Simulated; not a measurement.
# MnPd2, a composed functional: a self-consistent calculation at fixed positions

Program: an electronic-structure code (development build), plane waves with its own PAW datasets. The cell is a crystal's, with a point defect. It was generated, and needn't be a real material.

## Input

Lengths are in Å, energies in eV and positions fractional. Keys for the starting density, mixing and convergence are left out.

```yaml
crystal:
  lattice:
    - [-0.006694, 3.253697, 3.202276]
    - [3.285448, 0.029407, 3.166174]
    - [3.288387, 3.220534, 0.026469]
  atoms:
    - { symbol: Mn, position: [0.000644, 0.007751, 0.98326], spin: 4.5 }
    - { symbol: Pd, position: [0.327182, 0.189858, 0.27453], spin: 1.0 }
    - { symbol: Pd, position: [0.709103, 0.855611, 0.750932], spin: 1.0 }
kpoints:
  mp_grid: { grid: [3, 3, 3], shift: [0, 0, 0] }
magnetization:
  spin_polarized: true
scf:
  occupations: { method: gaussian, width: 0.0459 }
hamiltonian:
  pseudopotentials: { kind: paw }
  xc:
    exchange: pbe
    correlation: pbe
    exx: { coeff: 0.146, omega: 0.147 }
basis:
  ecutwfc: 420
```

## Result

The hybrid ran on the mesh above. Its free energy and density were then corrected to a 5×5×5 mesh, by adding the change that a PBE run showed between the two meshes.

- Free energy: -17845.9843 eV per cell, -5948.6614 eV per atom (its zero depends on the PAW datasets)
- Valence electrons: 51
- k-points at the start of the run: 14
- Spin: collinear
- Total spin moment of the cell: about 4.8 μB

Electrons near each atom are the smooth valence density's integral over a sphere (radii in Å: Mn 1.40, Pd 1.40). The spheres may overlap, only waves up to 11 Å⁻¹ are summed, and the values aren't ionic charges. The spin moments are the program's own, from other spheres that don't overlap.

| Atom | Electrons | Spin moment, μB |
|---|---|---|
| Mn 1 | 13.94 | 4.30 |
| Pd 2 | 17.16 | 0.17 |
| Pd 3 | 17.16 | 0.17 |

Long-wave Fourier components of the smooth valence density, as its integral over the cell times exp(-iG·r), in electrons:

| h k l | d, Å | Re | Im |
|---|---|---|---|
| 1 0 0 | 3.756 | 1.68 | 1.09 |
| 1 1 1 | 3.745 | 9.52 | 1.30 |
| 0 0 1 | 3.703 | 9.36 | 1.37 |
| 0 1 0 | 3.699 | 24.7 | -2.46 |
| 0 1 1 | 3.290 | -11.1 | 5.61 |
| 1 0 1 | 3.222 | -11.1 | 5.40 |
| 1 1 0 | 3.171 | -12.6 | 5.57 |
| 1 -1 0 | 2.303 | 19.8 | 0.71 |
| 1 1 2 | 2.301 | 24.9 | -5.95 |
| 1 0 -1 | 2.286 | 25.5 | -1.50 |
| 2 1 1 | 2.282 | 23.8 | -7.01 |
| 1 2 1 | 2.280 | 21.6 | -6.76 |
| 0 1 -1 | 2.238 | 22.7 | -2.20 |
| 1 -1 -1 | 1.979 | 18.1 | 0.68 |

This state isn't known to be the ground state.
